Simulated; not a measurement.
# Ru4Zr4, r2SCAN: a self-consistent calculation at fixed positions

Program: an electronic-structure code (development build), plane waves with its own PAW datasets. The cell is strained, with displaced atoms. It was generated, and needn't be a real material.

## Input

Lengths are in Å, energies in eV and positions fractional. Keys for the starting density, mixing and convergence are left out.

```yaml
crystal:
  lattice:
    - [3.099631, 3.203573, -3.195559]
    - [-3.077475, 3.216421, 3.230563]
    - [3.223567, 0.02858, 3.348075]
  atoms:
    - { symbol: Ru, position: [0.041113, 0.026775, 0.982068] }
    - { symbol: Ru, position: [0.515497, 0.500657, 0.997686] }
    - { symbol: Ru, position: [0.7291, 0.263874, 0.478719] }
    - { symbol: Ru, position: [0.272062, 0.775286, 0.531549] }
    - { symbol: Zr, position: [0.236143, 0.273784, 0.51223] }
    - { symbol: Zr, position: [0.732114, 0.745363, 0.531769] }
    - { symbol: Zr, position: [0.492219, 0.004104, 0.015396] }
    - { symbol: Zr, position: [0.987661, 0.499198, 0.969243] }
kpoints:
  mp_grid: { grid: [4, 4, 4], shift: [0.5, 0.0, 0.0] }
magnetization:
  spin_polarized: false
scf:
  occupations: { method: fermi_dirac }
  lower_state_search: "off"
hamiltonian:
  pseudopotentials: { kind: paw }
  xc: r2scan
basis:
  ecutwfc: 500
```

## Result

- Free energy: -40347.1325 eV per cell, -5043.3916 eV per atom (its zero depends on the PAW datasets)
- Energy extrapolated to zero smearing: -40347.0829 eV per cell
- Valence electrons: 112
- k-points at the start of the run: 32
- Spin: not polarised

Electrons near each atom are the smooth valence density's integral over a sphere (radii in Å: Ru 1.40, Zr 1.40). The spheres may overlap, only waves up to 11 Å⁻¹ are summed, and the values aren't ionic charges.

| Atom | Electrons |
|---|---|
| Ru 1 | 15.41 |
| Ru 2 | 15.44 |
| Ru 3 | 15.40 |
| Ru 4 | 15.42 |
| Zr 5 | 10.32 |
| Zr 6 | 10.31 |
| Zr 7 | 10.35 |
| Zr 8 | 10.30 |

Long-wave Fourier components of the smooth valence density, as the integral over the cell of the density times exp(-iG·r), in electrons:

| h k l | d, Å | Re | Im |
|---|---|---|---|
| 0 1 0 | 5.214 | -0.88 | -2.52 |
| 1 0 0 | 5.202 | -4.27 | -1.88 |
| 0 0 1 | 4.644 | 0.28 | 5.71 |
| 1 -1 0 | 4.453 | -0.02 | -3.90 |
| 0 1 1 | 3.526 | -3.92 | -2.37 |
| 1 0 -1 | 3.486 | -0.34 | -4.35 |
| 1 0 1 | 3.443 | 5.50 | 1.29 |
| 0 1 -1 | 3.413 | 4.57 | -1.14 |
| 1 -1 -1 | 3.278 | 16.0 | -4.32 |
| 1 1 0 | 3.210 | 14.3 | -9.14 |
| 1 -1 1 | 3.154 | 15.0 | -0.66 |
| 1 -2 0 | 2.697 | -0.54 | 1.19 |
| 2 -1 0 | 2.692 | 4.31 | -0.81 |
| 1 1 1 | 2.656 | 0.88 | -2.87 |

This state isn't known to be the ground state.
